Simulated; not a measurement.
# Cu2La2As4, a composed functional: a self-consistent calculation at fixed positions

Program: an electronic-structure code (development build), plane waves with its own PAW datasets. The cell is a known structure type with other elements put in, then strained and with its atoms displaced. It was generated, and needn't be a real material.

## Input

Lengths are in Å, energies in eV and positions fractional. Keys for the starting density, mixing and convergence are left out.

```yaml
crystal:
  lattice:
    - [3.989257, 0.003292, 0.001098]
    - [0.003292, 3.99663, 0.001322]
    - [0.002716, 0.003271, 9.911601]
  atoms:
    - { symbol: Cu, position: [0.839838, 0.252814, 0.994519] }
    - { symbol: Cu, position: [0.249287, 0.732168, 0.991811] }
    - { symbol: La, position: [0.223181, 0.242654, 0.781613] }
    - { symbol: La, position: [0.730704, 0.73884, 0.24089] }
    - { symbol: As, position: [0.24993, 0.219658, 0.32139] }
    - { symbol: As, position: [0.688767, 0.733769, 0.683497] }
    - { symbol: As, position: [0.785722, 0.234665, 0.488493] }
    - { symbol: As, position: [0.215492, 0.765036, 0.511255] }
kpoints:
  mp_grid: { grid: [3, 3, 1], shift: [0, 0, 0] }
magnetization:
  spin_polarized: false
scf:
  occupations: { method: fermi_dirac, width: 0.014 }
hamiltonian:
  pseudopotentials: { kind: paw }
  xc:
    exchange: pbe
    correlation: pbe
    exx: { coeff: 0.498, omega: 0.268 }
basis:
  ecutwfc: 420
```

## Result

The hybrid ran on the mesh above. Its free energy and density were then corrected to a 5×5×2 mesh, by adding the change that a PBE run showed between the two meshes.

- Free energy: -45198.4533 eV per cell, -5649.8067 eV per atom (its zero depends on the PAW datasets)
- Valence electrons: 120
- k-points at the start of the run: 5
- Spin: not polarised

Electrons near each atom are the smooth valence density's integral over a sphere (radii in Å: Cu 1.40, La 1.40, As 1.40). The spheres may overlap, only waves up to 11 Å⁻¹ are summed, and the values aren't ionic charges.

| Atom | Electrons |
|---|---|
| Cu 1 | 18.47 |
| Cu 2 | 18.44 |
| La 3 | 8.30 |
| La 4 | 8.29 |
| As 5 | 14.37 |
| As 6 | 14.28 |
| As 7 | 14.14 |
| As 8 | 14.15 |

Long-wave Fourier components of the smooth valence density, as the integral over the cell of the density times exp(-iG·r), in electrons:

| h k l | d, Å | Re | Im |
|---|---|---|---|
| 0 0 1 | 9.912 | -1.17 | 1.58 |
| 0 0 2 | 4.956 | 28.7 | 5.50 |
| 0 1 0 | 3.997 | 1.02 | 0.08 |
| 1 0 0 | 3.989 | 9.75 | -3.35 |
| 0 1 1 | 3.708 | -16.3 | -3.13 |
| 0 1 -1 | 3.706 | 6.99 | 1.88 |
| 1 0 1 | 3.701 | -1.95 | -4.68 |
| 1 0 -1 | 3.700 | 13.0 | -0.46 |
| 0 0 3 | 3.304 | 26.9 | 3.63 |
| 0 1 2 | 3.112 | 19.5 | 1.24 |
| 0 1 -2 | 3.110 | -20.2 | -3.16 |
| 1 0 2 | 3.108 | 30.0 | 1.19 |
| 1 0 -2 | 3.107 | 0.12 | -6.26 |
| 1 1 0 | 2.826 | 20.2 | -14.0 |

This state isn't known to be the ground state.
